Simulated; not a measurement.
# In18Cs6, a composed functional: a self-consistent calculation at fixed positions

Program: an electronic-structure code (development build), plane waves with its own PAW datasets. The cell is disordered. It was generated, and needn't be a real material.

## Input

Lengths are in Å, energies in eV and positions fractional. Keys for the starting density, mixing and convergence are left out.

```yaml
crystal:
  lattice:
    - [8.501345, 1.784575, -2.31407]
    - [-1.430416, 10.980247, -0.22193]
    - [-0.385874, 1.38267, 9.08979]
  atoms:
    - { symbol: In, position: [0.417886, 0.088349, 0.526105] }
    - { symbol: In, position: [0.544117, 0.582265, 0.087956] }
    - { symbol: In, position: [0.982833, 0.802131, 0.472944] }
    - { symbol: In, position: [0.12569, 0.535259, 0.47293] }
    - { symbol: In, position: [0.382741, 0.424458, 0.887022] }
    - { symbol: In, position: [0.622992, 0.781069, 0.889021] }
    - { symbol: In, position: [0.184253, 0.686949, 0.774748] }
    - { symbol: In, position: [0.9248, 0.822711, 0.842279] }
    - { symbol: In, position: [0.146135, 0.986769, 0.952604] }
    - { symbol: In, position: [0.747278, 0.961254, 0.549153] }
    - { symbol: In, position: [0.871665, 0.720315, 0.179179] }
    - { symbol: In, position: [0.462537, 0.620458, 0.688137] }
    - { symbol: In, position: [0.213626, 0.234392, 0.996902] }
    - { symbol: In, position: [0.126729, 0.992517, 0.629668] }
    - { symbol: In, position: [0.193231, 0.744837, 0.158043] }
    - { symbol: In, position: [0.268045, 0.878304, 0.419919] }
    - { symbol: In, position: [0.804323, 0.001987, 0.001092] }
    - { symbol: In, position: [0.269579, 0.28024, 0.650934] }
    - { symbol: Cs, position: [0.527228, 0.907773, 0.190913] }
    - { symbol: Cs, position: [0.566081, 0.271597, 0.263309] }
    - { symbol: Cs, position: [0.037919, 0.218291, 0.301176] }
    - { symbol: Cs, position: [0.728792, 0.577425, 0.477762] }
    - { symbol: Cs, position: [0.869019, 0.221303, 0.703332] }
    - { symbol: Cs, position: [0.949914, 0.506335, 0.947949] }
kpoints:
  mp_grid: { grid: [2, 2, 2], shift: [0.0, 0.0, 0.5] }
magnetization:
  spin_polarized: false
scf:
  occupations: { method: fermi_dirac }
  lower_state_search: "off"
hamiltonian:
  pseudopotentials: { kind: paw }
  xc: { exchange: { slater: 0.22, rpbe: 0.78 }, correlation: lyp }
basis:
  ecutwfc: 420
```

## Result

- Free energy: -133774.9268 eV per cell, -5573.9553 eV per atom (its zero depends on the PAW datasets)
- Energy extrapolated to zero smearing: -133774.7018 eV per cell
- Valence electrons: 288
- k-points at the start of the run: 4
- Spin: not polarised

Electrons near each atom are the smooth valence density's integral over a sphere (radii in Å: In 1.40, Cs 1.40). The spheres may overlap, only waves up to 11 Å⁻¹ are summed, and the values aren't ionic charges.

| Atom | Electrons |
|---|---|
| In 1 | 11.45 |
| In 2 | 11.46 |
| In 3 | 11.56 |
| In 4 | 11.38 |
| In 5 | 11.52 |
| In 6 | 11.50 |
| In 7 | 11.48 |
| In 8 | 11.59 |
| In 9 | 11.52 |
| In 10 | 11.46 |
| In 11 | 11.52 |
| In 12 | 11.48 |
| In 13 | 11.49 |
| In 14 | 11.51 |
| In 15 | 11.44 |
| In 16 | 11.49 |
| In 17 | 11.42 |
| In 18 | 11.45 |
| Cs 19 | 6.73 |
| Cs 20 | 6.70 |
| Cs 21 | 6.71 |
| Cs 22 | 6.71 |
| Cs 23 | 6.72 |
| Cs 24 | 6.71 |

Long-wave Fourier components of the smooth valence density, as its integral over the cell times exp(-iG·r), in electrons:

| h k l | d, Å | Re | Im |
|---|---|---|---|
| 0 1 0 | 10.894 | 22.5 | 49.3 |
| 0 0 1 | 8.759 | 4.21 | 26.1 |
| 1 0 0 | 8.607 | 20.9 | -32.9 |
| 0 1 1 | 7.440 | -8.16 | 7.39 |
| 1 0 -1 | 7.226 | -19.3 | 9.14 |
| 1 1 0 | 7.189 | 2.06 | 22.6 |
| 1 -1 0 | 6.389 | 41.2 | -8.62 |
| 0 1 -1 | 6.343 | -17.3 | 5.88 |
| 1 -1 -1 | 6.113 | 52.6 | -10.7 |
| 1 1 -1 | 5.934 | 15.1 | -12.7 |
| 0 2 0 | 5.447 | -10.3 | -1.52 |
| 1 0 1 | 5.430 | 10.6 | 13.4 |
| 1 1 1 | 5.243 | -2.21 | 3.96 |
| 0 2 1 | 5.003 | -12.4 | 15.2 |

This state isn't known to be the ground state.
